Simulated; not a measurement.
# PSNH2, PBE: a self-consistent calculation at fixed positions

Program: an electronic-structure code (development build), plane waves with its own PAW datasets. The system is an isolated atom, molecule or cluster in a periodic box.

## Input

Lengths are in Å, energies in eV and positions fractional. Keys for the starting density, mixing and convergence are left out.

```yaml
crystal:
  lattice:
    - [10.135936, 0.0, 0.0]
    - [0.0, 9.865437, 0.0]
    - [0.0, 0.0, 12.316261]
  atoms:
    - { symbol: P, position: [0.531295701, 0.41373039, 0.40359746], spin: 1.0 }
    - { symbol: S, position: [0.571140145, 0.547063305, 0.536996789], spin: 0.0 }
    - { symbol: "N", position: [0.41772206, 0.538191391, 0.594270797], spin: 1.0 }
    - { symbol: H, position: [0.58227794, 0.493340376, 0.328709626], spin: 0.0 }
    - { symbol: H, position: [0.428633893, 0.58626961, 0.671290374], spin: 0.0 }
kpoints:
  mp_grid: { grid: [1, 1, 1], shift: [0.0, 0.0, 0.0] }
magnetization:
  spin_polarized: true
scf:
  occupations: { method: gaussian, width: 0.0172 }
hamiltonian:
  pseudopotentials: { kind: paw }
  xc: pbe
basis:
  ecutwfc: 420
```

## Result

- Free energy: -2070.8972 eV per cell, -414.1794 eV per atom (its zero depends on the PAW datasets)
- Energy extrapolated to zero smearing: -2070.8972 eV per cell
- Valence electrons: 18
- k-points at the start of the run: 1
- Spin: collinear
- Total spin moment of the cell: about 0.0 μB

Electrons near each atom are the smooth valence density's integral over a sphere (radii in Å: P 1.39, S 1.32, N 1.02, H 0.66). The spheres may overlap, only waves up to 11 Å⁻¹ are summed, and the values aren't ionic charges. The spin moments are the program's own, from other spheres that don't overlap.

| Atom | Electrons | Spin moment, μB |
|---|---|---|
| P 1 | 4.67 | -0.04 |
| S 2 | 5.59 | 0.04 |
| N 3 | 4.91 | 0.13 |
| H 4 | 0.82 | 0.00 |
| H 5 | 0.88 | 0.00 |

Long-wave Fourier components of the smooth valence density, as its integral over the cell times exp(-iG·r), in electrons:

| h k l | d, Å | Re | Im |
|---|---|---|---|
| 0 0 1 | 12.316 | -14.5 | 1.35 |
| 1 0 0 | 10.136 | -15.3 | 0.83 |
| 0 1 0 | 9.865 | -15.6 | 0.77 |
| 1 0 1 | 7.826 | 14.2 | -1.85 |
| 1 0 -1 | 7.826 | 10.3 | 0.11 |
| 0 1 1 | 7.700 | 9.92 | -2.28 |
| 0 1 -1 | 7.700 | 15.1 | 0.75 |
| 1 1 0 | 7.070 | 13.7 | -1.10 |
| 1 -1 0 | 7.070 | 12.7 | -0.04 |
| 0 0 2 | 6.158 | 6.63 | -2.74 |
| 1 1 1 | 6.131 | -10.4 | 2.39 |
| 1 1 -1 | 6.131 | -11.3 | -0.04 |
| 1 -1 1 | 6.131 | -14.4 | 1.15 |
| 1 -1 -1 | 6.131 | -6.29 | -1.01 |

This state isn't known to be the ground state.
